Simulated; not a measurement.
# Br8Li4Co2, PBE: a self-consistent calculation at fixed positions

Program: an electronic-structure code (development build), plane waves with its own PAW datasets. The cell is a known structure type with other elements put in, at an estimated volume. It was generated, and needn't be a real material.

## Input

Lengths are in Å, energies in eV and positions fractional. Keys for the starting density, mixing and convergence are left out.

```yaml
crystal:
  lattice:
    - [6.95985386, 0.0, 0.0]
    - [0.0, 12.01983452, 0.0]
    - [0.0, 0.0, 3.8659168]
  atoms:
    - { symbol: Br, position: [0.2382, 0.5449, 0.0] }
    - { symbol: Br, position: [0.7618, 0.4551, 0.0] }
    - { symbol: Br, position: [0.7382, 0.9551, 0.0] }
    - { symbol: Br, position: [0.2618, 0.0449, 0.0] }
    - { symbol: Br, position: [0.1272, 0.3021, 0.5] }
    - { symbol: Br, position: [0.8728, 0.6979, 0.5] }
    - { symbol: Br, position: [0.6272, 0.1979, 0.5] }
    - { symbol: Br, position: [0.3728, 0.8021, 0.5] }
    - { symbol: Li, position: [0.4181, 0.3179, 0.0] }
    - { symbol: Li, position: [0.5819, 0.6821, 0.0] }
    - { symbol: Li, position: [0.9181, 0.1821, 0.0] }
    - { symbol: Li, position: [0.0819, 0.8179, 0.0] }
    - { symbol: Co, position: [0.0, 0.5, 0.5] }
    - { symbol: Co, position: [0.5, 0.0, 0.5] }
  symmetry: { detect: false, time_reversal: true }
kpoints:
  mp_grid: { grid: [3, 2, 5], shift: [0.0, 0.0, 0.5] }
magnetization:
  spin_polarized: true
scf:
  occupations: { method: methfessel_paxton, width: 0.0647 }
  lower_state_search: "off"
hamiltonian:
  pseudopotentials: { kind: paw }
  xc: pbe
basis:
  ecutwfc: 420
```

## Result

- Free energy: -33349.7691 eV per cell, -2382.1264 eV per atom (its zero depends on the PAW datasets)
- Energy extrapolated to zero smearing: -33349.7691 eV per cell
- Valence electrons: 102
- k-points at the start of the run: 16
- Spin: collinear
- Total spin moment of the cell: about 0.0 μB

Electrons near each atom are the smooth valence density's integral over a sphere (radii in Å: Br 1.40, Li 1.40, Co 1.39). The spheres may overlap, only waves up to 11 Å⁻¹ are summed, and the values aren't ionic charges. The spin moments are the program's own, from other spheres that don't overlap.

| Atom | Electrons | Spin moment, μB |
|---|---|---|
| Br 1 | 6.14 | -0.10 |
| Br 2 | 6.14 | -0.10 |
| Br 3 | 6.13 | 0.10 |
| Br 4 | 6.13 | 0.10 |
| Br 5 | 6.13 | -0.05 |
| Br 6 | 6.13 | -0.05 |
| Br 7 | 6.13 | 0.05 |
| Br 8 | 6.13 | 0.05 |
| Li 9 | 2.40 | 0.00 |
| Li 10 | 2.40 | 0.00 |
| Li 11 | 2.40 | 0.00 |
| Li 12 | 2.40 | 0.00 |
| Co 13 | 16.10 | -2.45 |
| Co 14 | 16.10 | 2.45 |

Long-wave Fourier components of the smooth valence density, as its integral over the cell times exp(-iG·r), in electrons:

| h k l | d, Å | Re | Im |
|---|---|---|---|
| 1 1 0 | 6.023 | -34.2 | 0.00 |
| 1 -1 0 | 6.023 | -34.2 | 0.00 |
| 0 2 0 | 6.010 | 25.6 | 0.00 |
| 1 2 0 | 4.549 | 1.42 | 0.00 |
| 1 -2 0 | 4.549 | -1.42 | 0.00 |
| 0 0 1 | 3.866 | -19.5 | 0.00 |
| 2 0 0 | 3.480 | 15.7 | 0.00 |
| 1 3 0 | 3.472 | -25.2 | 0.00 |
| 1 -3 0 | 3.472 | -25.2 | 0.00 |
| 2 1 0 | 3.343 | -6.66 | 0.00 |
| 2 -1 0 | 3.343 | 6.66 | 0.00 |
| 1 1 1 | 3.253 | 30.5 | 0.00 |
| 1 1 -1 | 3.253 | 30.5 | 0.00 |
| 1 -1 1 | 3.253 | 30.5 | 0.00 |

This state isn't known to be the ground state.
